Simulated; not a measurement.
# Ti2Ge2Sm2, r2SCAN +U: a self-consistent calculation at fixed positions

Program: an electronic-structure code (development build), plane waves with its own PAW datasets. The cell is strained, with displaced atoms. It was generated, and needn't be a real material.

## Input

Lengths are in Å, energies in eV and positions fractional. Keys for the starting density, mixing and convergence are left out.

```yaml
crystal:
  lattice:
    - [-0.014883, 4.119382, -0.004515]
    - [4.099413, -0.014883, 0.003248]
    - [2.036092, 2.060828, -7.858564]
  atoms:
    - { symbol: Ti, position: [0.495318, 0.979603, 0.975631], spin: 1.0 }
    - { symbol: Ti, position: [0.946898, 0.434651, 0.99472], spin: 1.0 }
    - { symbol: Ge, position: [0.180027, 0.19927, 0.720122] }
    - { symbol: Ge, position: [0.938713, 0.807727, 0.278365] }
    - { symbol: Sm, position: [0.346449, 0.291148, 0.35778], spin: 5.0 }
    - { symbol: Sm, position: [0.739587, 0.681248, 0.628284], spin: 5.0 }
kpoints:
  mp_grid: { grid: [5, 5, 3], shift: [0.5, 0.0, 0.5] }
magnetization:
  spin_polarized: true
scf:
  occupations: { method: fermi_dirac }
hamiltonian:
  pseudopotentials: { kind: paw }
  xc: r2scan
  hubbard:
    projectors: all-electron-ortho-atomic
    sites:
      - { species: Sm, l: f, u: 7.03, j: 0.5 }
      - { species: Ti, l: d, u: 4.59, j: 0.88 }
basis:
  ecutwfc: 500
```

## Result

- Free energy: -30127.7165 eV per cell, -5021.2861 eV per atom (its zero depends on the PAW datasets)
- Energy extrapolated to zero smearing: -30127.6880 eV per cell
- Valence electrons: 84
- k-points at the start of the run: 38
- Spin: collinear
- Total spin moment of the cell: about 14.2 μB

Electrons near each atom are the smooth valence density's integral over a sphere (radii in Å: Ti 1.40, Ge 1.40, Sm 1.40). The spheres may overlap, only waves up to 11 Å⁻¹ are summed, and the values aren't ionic charges. The spin moments are the program's own, from other spheres that don't overlap.

| Atom | Electrons | Spin moment, μB |
|---|---|---|
| Ti 1 | 10.67 | 1.38 |
| Ti 2 | 10.71 | 1.37 |
| Ge 3 | 13.25 | -0.13 |
| Ge 4 | 13.19 | -0.12 |
| Sm 5 | 13.67 | 5.14 |
| Sm 6 | 13.71 | 5.14 |

Long-wave Fourier components of the smooth valence density, as its integral over the cell times exp(-iG·r), in electrons:

| h k l | d, Å | Re | Im |
|---|---|---|---|
| 0 0 1 | 7.858 | -1.90 | 1.19 |
| 1 0 1 | 3.987 | 0.52 | -0.49 |
| 1 0 0 | 3.983 | 7.79 | -1.46 |
| 0 1 0 | 3.968 | 0.79 | -3.21 |
| 0 1 1 | 3.965 | 9.59 | -3.07 |
| 0 0 2 | 3.929 | -6.67 | 2.80 |
| 1 0 2 | 3.241 | -0.18 | 3.88 |
| 1 0 -1 | 3.235 | 0.48 | 4.03 |
| 0 1 -1 | 3.231 | -2.61 | -1.78 |
| 0 1 2 | 3.226 | 4.52 | 2.96 |
| 1 -1 0 | 2.916 | 17.4 | -10.4 |
| 1 1 1 | 2.895 | 21.6 | -16.4 |
| 1 -1 1 | 2.736 | -33.6 | 6.87 |
| 1 -1 -1 | 2.732 | -17.8 | 4.60 |

This state isn't known to be the ground state. An open f shell has many self-consistent states, and a run often ends in a higher one.
